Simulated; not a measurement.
# C2Cl2O4Pb2, a composed functional: a self-consistent calculation at fixed positions

Program: an electronic-structure code (development build), plane waves with its own PAW datasets. The cell is a slab in vacuum. It was generated, and needn't be a real material.

## Input

Lengths are in Å, energies in eV and positions fractional. Keys for the starting density, mixing and convergence are left out.

```yaml
crystal:
  lattice:
    - [4.129337, 0.0, 0.0]
    - [0.015731, -4.152859, 0.0]
    - [0.0, 0.0, 17.684471]
  atoms:
    - { symbol: C, position: [0.461415, 0.699744, 0.263003] }
    - { symbol: C, position: [0.746874, 0.426656, 0.271574] }
    - { symbol: Cl, position: [0.416607, 0.368019, 0.472209] }
    - { symbol: Cl, position: [0.753284, 0.760969, 0.065339] }
    - { symbol: O, position: [0.467488, 0.855745, 0.325601] }
    - { symbol: O, position: [0.273021, 0.718174, 0.209802] }
    - { symbol: O, position: [0.752181, 0.244116, 0.204091] }
    - { symbol: O, position: [0.867114, 0.381371, 0.324021] }
    - { symbol: Pb, position: [0.89474, 0.862012, 0.415639] }
    - { symbol: Pb, position: [0.257965, 0.234627, 0.121928] }
kpoints:
  mp_grid: { grid: [4, 4, 1], shift: [0.0, 0.5, 0.0] }
magnetization:
  spin_polarized: false
scf:
  occupations: { method: fermi_dirac }
  lower_state_search: "off"
hamiltonian:
  pseudopotentials: { kind: paw }
  xc: { exchange: r2scan, correlation: pbesol }
basis:
  ecutwfc: 500
```

## Result

- Free energy: -28829.1555 eV per cell, -2882.9155 eV per atom (its zero depends on the PAW datasets)
- Energy extrapolated to zero smearing: -28829.1555 eV per cell
- Valence electrons: 74
- k-points at the start of the run: 8
- Spin: not polarised

Electrons near each atom are the smooth valence density's integral over a sphere (radii in Å: C 1.06, Cl 1.28, O 0.95, Pb 1.40). The spheres may overlap, only waves up to 11 Å⁻¹ are summed, and the values aren't ionic charges.

| Atom | Electrons |
|---|---|
| C 1 | 5.54 |
| C 2 | 5.95 |
| Cl 3 | 6.22 |
| Cl 4 | 6.23 |
| O 5 | 5.98 |
| O 6 | 6.04 |
| O 7 | 5.81 |
| O 8 | 6.33 |
| Pb 9 | 11.72 |
| Pb 10 | 11.72 |

Long-wave Fourier components of the smooth valence density, as its integral over the cell times exp(-iG·r), in electrons:

| h k l | d, Å | Re | Im |
|---|---|---|---|
| 0 0 1 | 17.684 | -5.38 | -50.1 |
| 0 0 2 | 8.842 | -6.71 | 0.76 |
| 0 0 3 | 5.895 | -5.53 | -12.7 |
| 0 0 4 | 4.421 | -4.74 | 2.85 |
| 0 1 0 | 4.153 | -0.66 | 0.91 |
| 1 0 0 | 4.129 | -2.20 | 3.82 |
| 0 1 1 | 4.043 | -0.37 | -4.14 |
| 0 1 -1 | 4.043 | -0.83 | -6.73 |
| 1 0 1 | 4.021 | 0.89 | -4.09 |
| 1 0 -1 | 4.021 | -4.13 | -8.11 |
| 0 1 2 | 3.759 | -7.10 | 3.45 |
| 0 1 -2 | 3.759 | 15.6 | -0.83 |
| 1 0 2 | 3.741 | -8.19 | 3.62 |
| 1 0 -2 | 3.741 | 15.6 | -3.85 |

This state isn't known to be the ground state.
